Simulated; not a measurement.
# Ni4CeCd, r2SCAN +U: a self-consistent calculation at fixed positions

Program: an electronic-structure code (development build), plane waves with its own PAW datasets. The cell is strained, with displaced atoms. It was generated, and needn't be a real material.

## Input

Lengths are in Å, energies in eV and positions fractional. Keys for the starting density, mixing and convergence are left out.

```yaml
crystal:
  lattice:
    - [0.001501, 3.524326, 3.519122]
    - [3.513864, 0.009919, 3.510704]
    - [3.521961, 3.524004, 0.001822]
  atoms:
    - { symbol: Ni, position: [0.624548, 0.636963, 0.617328] }
    - { symbol: Ni, position: [0.120083, 0.619224, 0.625186] }
    - { symbol: Ni, position: [0.638754, 0.638478, 0.106437] }
    - { symbol: Ni, position: [0.628745, 0.127902, 0.624192] }
    - { symbol: Ce, position: [0.254568, 0.244065, 0.249019] }
    - { symbol: Cd, position: [0.993409, 0.00472, 0.006637] }
kpoints:
  mp_grid: { grid: [5, 5, 5], shift: [0.0, 0.5, 0.0] }
magnetization:
  spin_polarized: false
scf:
  occupations: { method: fermi_dirac }
hamiltonian:
  pseudopotentials: { kind: paw }
  xc: r2scan
  hubbard:
    projectors: all-electron-ortho-atomic
    sites: [{ species: Cd, l: d, u_eff: 9.35 }]
basis:
  ecutwfc: 500
```

## Result

- Free energy: -38240.6208 eV per cell, -6373.4368 eV per atom (its zero depends on the PAW datasets)
- Energy extrapolated to zero smearing: -38240.5538 eV per cell
- Valence electrons: 104
- k-points at the start of the run: 63
- Spin: not polarised

Electrons near each atom are the smooth valence density's integral over a sphere (radii in Å: Ni 1.38, Ce 1.40, Cd 1.40). The spheres may overlap, only waves up to 11 Å⁻¹ are summed, and the values aren't ionic charges.

| Atom | Electrons |
|---|---|
| Ni 1 | 17.86 |
| Ni 2 | 17.86 |
| Ni 3 | 17.86 |
| Ni 4 | 17.87 |
| Ce 5 | 9.38 |
| Cd 6 | 18.85 |

Eigenvalues of the Hubbard occupation matrices (for one spin):

- Cd 6 4d: 0.99 0.99 0.99 1.00 1.00

Long-wave Fourier components of the smooth valence density, as its integral over the cell times exp(-iG·r), in electrons:

| h k l | d, Å | Re | Im |
|---|---|---|---|
| 1 1 1 | 4.066 | -5.93 | -15.3 |
| 1 0 0 | 4.064 | -4.52 | 16.9 |
| 0 0 1 | 4.063 | -5.18 | 14.9 |
| 0 1 0 | 4.051 | -4.38 | 15.4 |
| 1 0 1 | 3.519 | 8.67 | 0.14 |
| 0 1 1 | 3.517 | 8.89 | -1.30 |
| 1 1 0 | 3.514 | 5.14 | 0.33 |
| 1 1 2 | 2.491 | 14.7 | -1.43 |
| 2 1 1 | 2.490 | 14.6 | -3.31 |
| 1 0 -1 | 2.488 | 14.9 | 2.04 |
| 1 -1 0 | 2.484 | 14.5 | 1.70 |
| 1 2 1 | 2.483 | 14.5 | 0.91 |
| 0 1 -1 | 2.483 | 14.8 | 1.93 |
| 2 1 2 | 2.125 | 26.7 | -16.5 |

This state isn't known to be the ground state.
